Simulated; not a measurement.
# Cl2Zr, a composed functional: a self-consistent calculation at fixed positions

Program: an electronic-structure code (development build), plane waves with its own PAW datasets. The cell is strained, with displaced atoms. It was generated, and needn't be a real material.

## Input

Lengths are in Å, energies in eV and positions fractional. Keys for the starting density, mixing and convergence are left out.

```yaml
crystal:
  lattice:
    - [3.320593, -0.044838, -0.051665]
    - [-1.699127, 2.85753, 0.094308]
    - [-1.771927, 1.118486, 6.354199]
  atoms:
    - { symbol: Cl, position: [0.497946, 0.595852, 0.325774] }
    - { symbol: Zr, position: [0.004876, 0.991307, 0.970528] }
    - { symbol: Cl, position: [0.207541, 0.74934, 0.739384] }
kpoints:
  mp_grid: { grid: [6, 6, 3], shift: [0.5, 0.0, 0.5] }
magnetization:
  spin_polarized: false
scf:
  occupations: { method: gaussian, width: 0.0285 }
  lower_state_search: "off"
hamiltonian:
  pseudopotentials: { kind: paw }
  xc: { exchange: { pbe: 0.45, b88: 0.55 }, correlation: pbe }
basis:
  ecutwfc: 420
```

## Result

- Free energy: -6358.2692 eV per cell, -2119.4231 eV per atom (its zero depends on the PAW datasets)
- Energy extrapolated to zero smearing: -6358.2692 eV per cell
- Valence electrons: 26
- k-points at the start of the run: 54
- Spin: not polarised

Electrons near each atom are the smooth valence density's integral over a sphere (radii in Å: Cl 1.28, Zr 1.40). The spheres may overlap, only waves up to 11 Å⁻¹ are summed, and the values aren't ionic charges.

| Atom | Electrons |
|---|---|
| Cl 1 | 6.18 |
| Zr 2 | 10.26 |
| Cl 3 | 6.51 |

Long-wave Fourier components of the smooth valence density, as its integral over the cell times exp(-iG·r), in electrons:

| h k l | d, Å | Re | Im |
|---|---|---|---|
| 0 0 1 | 6.298 | 6.59 | 2.39 |
| 0 0 2 | 3.149 | 0.02 | 5.06 |
| 1 -1 -1 | 2.885 | 1.82 | 3.18 |
| 1 0 0 | 2.799 | 3.08 | -3.16 |
| 0 1 0 | 2.781 | 2.79 | 5.09 |
| 0 1 1 | 2.749 | 4.76 | 2.46 |
| 1 -1 0 | 2.731 | 4.71 | 0.49 |
| 1 0 -1 | 2.714 | 3.50 | -4.31 |
| 1 -1 -2 | 2.527 | 6.75 | -4.42 |
| 1 0 1 | 2.426 | 7.73 | 3.70 |
| 0 1 -1 | 2.380 | 6.23 | -3.00 |
| 0 1 2 | 2.320 | 4.13 | -2.67 |
| 1 0 -2 | 2.268 | 4.49 | 2.18 |
| 1 -1 1 | 2.244 | 4.83 | -3.53 |

This state isn't known to be the ground state.
